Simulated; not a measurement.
# As4Ni4Nd2, a composed functional: a self-consistent calculation at fixed positions

Program: an electronic-structure code (development build), plane waves with its own PAW datasets. The cell is a crystal's, with a point defect. It was generated, and needn't be a real material.

## Input

Lengths are in Å, energies in eV and positions fractional. Keys for the starting density, mixing and convergence are left out.

```yaml
crystal:
  lattice:
    - [3.846264, -0.037494, -0.045842]
    - [-0.037494, 4.105801, -0.083531]
    - [-0.111688, -0.203514, 10.031171]
  atoms:
    - { symbol: As, position: [0.727263, 0.239511, 0.492585] }
    - { symbol: As, position: [0.226874, 0.745099, 0.502084] }
    - { symbol: As, position: [0.249236, 0.236905, 0.870418] }
    - { symbol: Ni, position: [0.760561, 0.745337, 0.11956] }
    - { symbol: Nd, position: [0.268916, 0.226779, 0.236262] }
    - { symbol: Nd, position: [0.741803, 0.740063, 0.750611] }
    - { symbol: As, position: [0.731949, 0.270212, 0.995983] }
    - { symbol: Ni, position: [0.213416, 0.74596, 0.99631] }
    - { symbol: Ni, position: [0.244954, 0.275229, 0.613974] }
    - { symbol: Ni, position: [0.775175, 0.745349, 0.375395] }
kpoints:
  mp_grid: { grid: [5, 5, 2], shift: [0.0, 0.0, 0.5] }
magnetization:
  spin_polarized: false
scf:
  occupations: { method: fermi_dirac }
  lower_state_search: standard
hamiltonian:
  pseudopotentials: { kind: paw }
  xc: { exchange: r2scan, correlation: pbesol }
basis:
  ecutwfc: 500
```

## Result

- Free energy: -57588.9689 eV per cell, -5758.8969 eV per atom (its zero depends on the PAW datasets)
- Energy extrapolated to zero smearing: -57588.5782 eV per cell
- Valence electrons: 160
- k-points at the start of the run: 25
- Spin: not polarised

Electrons near each atom are the smooth valence density's integral over a sphere (radii in Å: As 1.40, Ni 1.38, Nd 1.40). The spheres may overlap, only waves up to 11 Å⁻¹ are summed, and the values aren't ionic charges.

| Atom | Electrons |
|---|---|
| As 1 | 14.54 |
| As 2 | 14.61 |
| As 3 | 14.68 |
| Ni 4 | 18.04 |
| Nd 5 | 11.59 |
| Nd 6 | 11.65 |
| As 7 | 14.64 |
| Ni 8 | 18.02 |
| Ni 9 | 18.24 |
| Ni 10 | 18.19 |

Long-wave Fourier components of the smooth valence density, as its integral over the cell times exp(-iG·r), in electrons:

| h k l | d, Å | Re | Im |
|---|---|---|---|
| 0 0 1 | 10.023 | 1.34 | -2.07 |
| 0 0 2 | 5.011 | 36.5 | -2.76 |
| 0 1 0 | 4.103 | -3.11 | 7.63 |
| 0 1 -1 | 3.853 | -21.2 | 8.80 |
| 1 0 0 | 3.845 | 4.63 | 0.15 |
| 0 1 1 | 3.744 | 21.9 | 4.63 |
| 1 0 -1 | 3.619 | -22.3 | 1.22 |
| 1 0 1 | 3.562 | 23.8 | -1.35 |
| 0 0 3 | 3.341 | 2.21 | -1.92 |
| 0 1 -2 | 3.240 | 1.26 | 0.34 |
| 0 1 2 | 3.113 | -5.77 | 6.15 |
| 1 0 -2 | 3.086 | 9.03 | -4.77 |
| 1 0 2 | 3.016 | -2.44 | -2.84 |
| 1 -1 0 | 2.833 | 19.1 | -10.6 |

This state isn't known to be the ground state.
